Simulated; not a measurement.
# O3Sn2K2, r2SCAN: a self-consistent calculation at fixed positions

Program: an electronic-structure code (development build), plane waves with its own PAW datasets. The cell matches entry 1527186 of the Crystallography Open Database, at 1.017 times its volume per atom.

## Input

Lengths are in Å, energies in eV and positions fractional. Keys for the starting density, mixing and convergence are left out.

```yaml
crystal:
  lattice:
    - [3.017214, 1.74199, 4.802272]
    - [-3.017214, 1.74199, 4.802272]
    - [0.0, -3.483979, 4.802272]
  atoms:
    - { symbol: O, position: [0.0, 0.0, 0.5] }
    - { symbol: O, position: [0.5, 0.0, 0.0] }
    - { symbol: O, position: [0.0, 0.5, 0.0] }
    - { symbol: Sn, position: [0.24013, 0.24013, 0.24013] }
    - { symbol: Sn, position: [0.75987, 0.75987, 0.75987] }
    - { symbol: K, position: [0.0, 0.0, 0.0] }
    - { symbol: K, position: [0.5, 0.5, 0.5] }
kpoints:
  mp_grid: { grid: [4, 4, 4], shift: [0.0, 0.0, 0.0] }
magnetization:
  spin_polarized: false
scf:
  occupations: { method: methfessel_paxton, width: 0.1314 }
  lower_state_search: "off"
hamiltonian:
  pseudopotentials: { kind: paw }
  xc: r2scan
basis:
  ecutwfc: 500
```

## Result

- Free energy: -16871.2769 eV per cell, -2410.1824 eV per atom (its zero depends on the PAW datasets)
- Energy extrapolated to zero smearing: -16871.2769 eV per cell
- Valence electrons: 64
- k-points at the start of the run: 13
- Spin: not polarised

Electrons near each atom are the smooth valence density's integral over a sphere (radii in Å: O 0.95, Sn 1.40, K 1.40). The spheres may overlap, only waves up to 11 Å⁻¹ are summed, and the values aren't ionic charges.

| Atom | Electrons |
|---|---|
| O 1 | 5.72 |
| O 2 | 5.72 |
| O 3 | 5.72 |
| Sn 4 | 12.47 |
| Sn 5 | 12.47 |
| K 6 | 7.83 |
| K 7 | 7.83 |

Long-wave Fourier components of the smooth valence density, as its integral over the cell times exp(-iG·r), in electrons:

| h k l | d, Å | Re | Im |
|---|---|---|---|
| 0 0 1 | 4.913 | 6.83 | 0.00 |
| 0 1 0 | 4.913 | 6.83 | 0.00 |
| 1 0 0 | 4.913 | 6.83 | 0.00 |
| 1 1 1 | 4.802 | -20.4 | 0.00 |
| 0 1 1 | 4.230 | -12.8 | 0.00 |
| 1 0 1 | 4.230 | -12.8 | 0.00 |
| 1 1 0 | 4.230 | -12.8 | 0.00 |
| 0 1 -1 | 3.017 | 21.9 | 0.00 |
| 1 0 -1 | 3.017 | 21.9 | 0.00 |
| 1 -1 0 | 3.017 | 21.9 | 0.00 |
| 1 1 2 | 2.966 | 20.9 | 0.00 |
| 1 2 1 | 2.966 | 20.9 | 0.00 |
| 2 1 1 | 2.966 | 20.9 | 0.00 |
| 1 1 -1 | 2.571 | -11.4 | 0.00 |

This state isn't known to be the ground state.
